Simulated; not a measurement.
# CaS, r2SCAN: a self-consistent calculation at fixed positions

Program: an electronic-structure code (development build), plane waves with its own PAW datasets. The cell is a known structure type with other elements put in, then strained and with its atoms displaced. It was generated, and needn't be a real material.

## Input

Lengths are in Å, energies in eV and positions fractional. Keys for the starting density, mixing and convergence are left out.

```yaml
crystal:
  lattice:
    - [0.019477, 2.822739, 2.889911]
    - [3.010571, -0.000142, 2.90953]
    - [2.973611, 2.805398, 0.036818]
  atoms:
    - { symbol: Ca, position: [0.020959, 0.977543, 0.012205] }
    - { symbol: S, position: [0.500607, 0.490069, 0.492886] }
kpoints:
  mp_grid: { grid: [5, 5, 5], shift: [0.0, 0.5, 0.5] }
magnetization:
  spin_polarized: false
scf:
  occupations: { method: fermi_dirac, width: 0.0227 }
  lower_state_search: "off"
hamiltonian:
  pseudopotentials: { kind: paw }
  xc: r2scan
basis:
  ecutwfc: 500
```

## Result

- Free energy: -2732.3414 eV per cell, -1366.1707 eV per atom (its zero depends on the PAW datasets)
- Energy extrapolated to zero smearing: -2732.3414 eV per cell
- Valence electrons: 16
- k-points at the start of the run: 63
- Spin: not polarised

Electrons near each atom are the smooth valence density's integral over a sphere (radii in Å: Ca 1.40, S 1.32). The spheres may overlap, only waves up to 11 Å⁻¹ are summed, and the values aren't ionic charges.

| Atom | Electrons |
|---|---|
| Ca 1 | 8.40 |
| S 2 | 5.40 |

Long-wave Fourier components of the smooth valence density, as the integral over the cell of the density times exp(-iG·r), in electrons:

| h k l | d, Å | Re | Im |
|---|---|---|---|
| 1 1 1 | 3.358 | 2.86 | -0.76 |
| 0 1 0 | 3.358 | 2.80 | 0.66 |
| 1 0 0 | 3.330 | 2.81 | -0.79 |
| 0 0 1 | 3.303 | 2.86 | -0.61 |
| 0 1 1 | 2.982 | 8.25 | 0.65 |
| 1 1 0 | 2.881 | 7.92 | 0.20 |
| 1 0 1 | 2.814 | 7.56 | -0.98 |
| 1 2 1 | 2.092 | 4.75 | 0.44 |
| 1 -1 0 | 2.053 | 4.44 | -1.05 |
| 1 0 -1 | 2.052 | 4.58 | -0.25 |
| 1 1 2 | 2.040 | 4.47 | -0.40 |
| 2 1 1 | 2.019 | 4.33 | -0.63 |
| 0 1 -1 | 2.007 | 4.26 | 0.78 |
| 0 2 1 | 1.794 | 2.60 | 0.56 |

This state isn't known to be the ground state.
